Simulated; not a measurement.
# La4Se8Ge2, r2SCAN: a self-consistent calculation at fixed positions

Program: an electronic-structure code (development build), plane waves with its own PAW datasets. The cell is a known structure type with other elements put in, then strained and with its atoms displaced. It was generated, and needn't be a real material.

## Input

Lengths are in Å, energies in eV and positions fractional. Keys for the starting density, mixing and convergence are left out.

```yaml
crystal:
  lattice:
    - [6.914181, -0.029849, 0.003614]
    - [-0.030238, 7.014616, -0.030907]
    - [-2.589586, -0.023778, 7.979134]
  atoms:
    - { symbol: La, position: [0.750371, 0.243316, 0.062528] }
    - { symbol: La, position: [0.287388, 0.728835, 0.935938] }
    - { symbol: La, position: [0.766828, 0.208015, 0.567761] }
    - { symbol: La, position: [0.229567, 0.691673, 0.428289] }
    - { symbol: Se, position: [0.114151, 0.2838, 0.40374] }
    - { symbol: Se, position: [0.95003, 0.7699, 0.618976] }
    - { symbol: Se, position: [0.098204, 0.318592, 0.925153] }
    - { symbol: Se, position: [0.927851, 0.75638, 0.102522] }
    - { symbol: Se, position: [0.52284, 0.480734, 0.270405] }
    - { symbol: Se, position: [0.489445, 0.000537, 0.737421] }
    - { symbol: Ge, position: [0.255351, 0.274992, 0.20543] }
    - { symbol: Ge, position: [0.740262, 0.744822, 0.798124] }
    - { symbol: Se, position: [0.486905, 0.980725, 0.273383] }
    - { symbol: Se, position: [0.510572, 0.474795, 0.748415] }
kpoints:
  mp_grid: { grid: [3, 3, 3], shift: [0.0, 0.5, 0.0] }
magnetization:
  spin_polarized: false
scf:
  occupations: { method: fermi_dirac }
  lower_state_search: "off"
hamiltonian:
  pseudopotentials: { kind: paw }
  xc: r2scan
basis:
  ecutwfc: 500
```

## Result

- Free energy: -77508.1021 eV per cell, -5536.2930 eV per atom (its zero depends on the PAW datasets)
- Energy extrapolated to zero smearing: -77507.9855 eV per cell
- Valence electrons: 200
- k-points at the start of the run: 14
- Spin: not polarised

Electrons near each atom are the smooth valence density's integral over a sphere (radii in Å: La 1.40, Se 1.40, Ge 1.40). The spheres may overlap, only waves up to 11 Å⁻¹ are summed, and the values aren't ionic charges.

| Atom | Electrons |
|---|---|
| La 1 | 8.11 |
| La 2 | 8.13 |
| La 3 | 8.13 |
| La 4 | 8.18 |
| Se 5 | 15.30 |
| Se 6 | 15.18 |
| Se 7 | 15.17 |
| Se 8 | 15.10 |
| Se 9 | 15.20 |
| Se 10 | 15.12 |
| Ge 11 | 13.48 |
| Ge 12 | 13.10 |
| Se 13 | 15.07 |
| Se 14 | 15.17 |

Long-wave Fourier components of the smooth valence density, as its integral over the cell times exp(-iG·r), in electrons:

| h k l | d, Å | Re | Im |
|---|---|---|---|
| 0 0 1 | 7.980 | 4.35 | -0.51 |
| 0 1 0 | 7.014 | -10.7 | -0.89 |
| 1 0 0 | 6.577 | -9.36 | -6.07 |
| 1 0 -1 | 6.078 | 27.7 | 3.40 |
| 0 1 -1 | 5.292 | 17.9 | -1.49 |
| 0 1 1 | 5.246 | -28.9 | 4.22 |
| 1 -1 0 | 4.824 | 17.2 | 2.65 |
| 1 1 0 | 4.772 | -27.1 | 13.4 |
| 1 -1 -1 | 4.601 | 2.52 | 3.30 |
| 1 1 -1 | 4.585 | -6.41 | -4.93 |
| 1 0 1 | 4.447 | -18.8 | 1.63 |
| 1 0 -2 | 4.002 | 36.4 | 5.92 |
| 0 0 2 | 3.990 | -36.3 | 2.68 |
| 1 -1 1 | 3.777 | 7.60 | -0.42 |

This state isn't known to be the ground state.
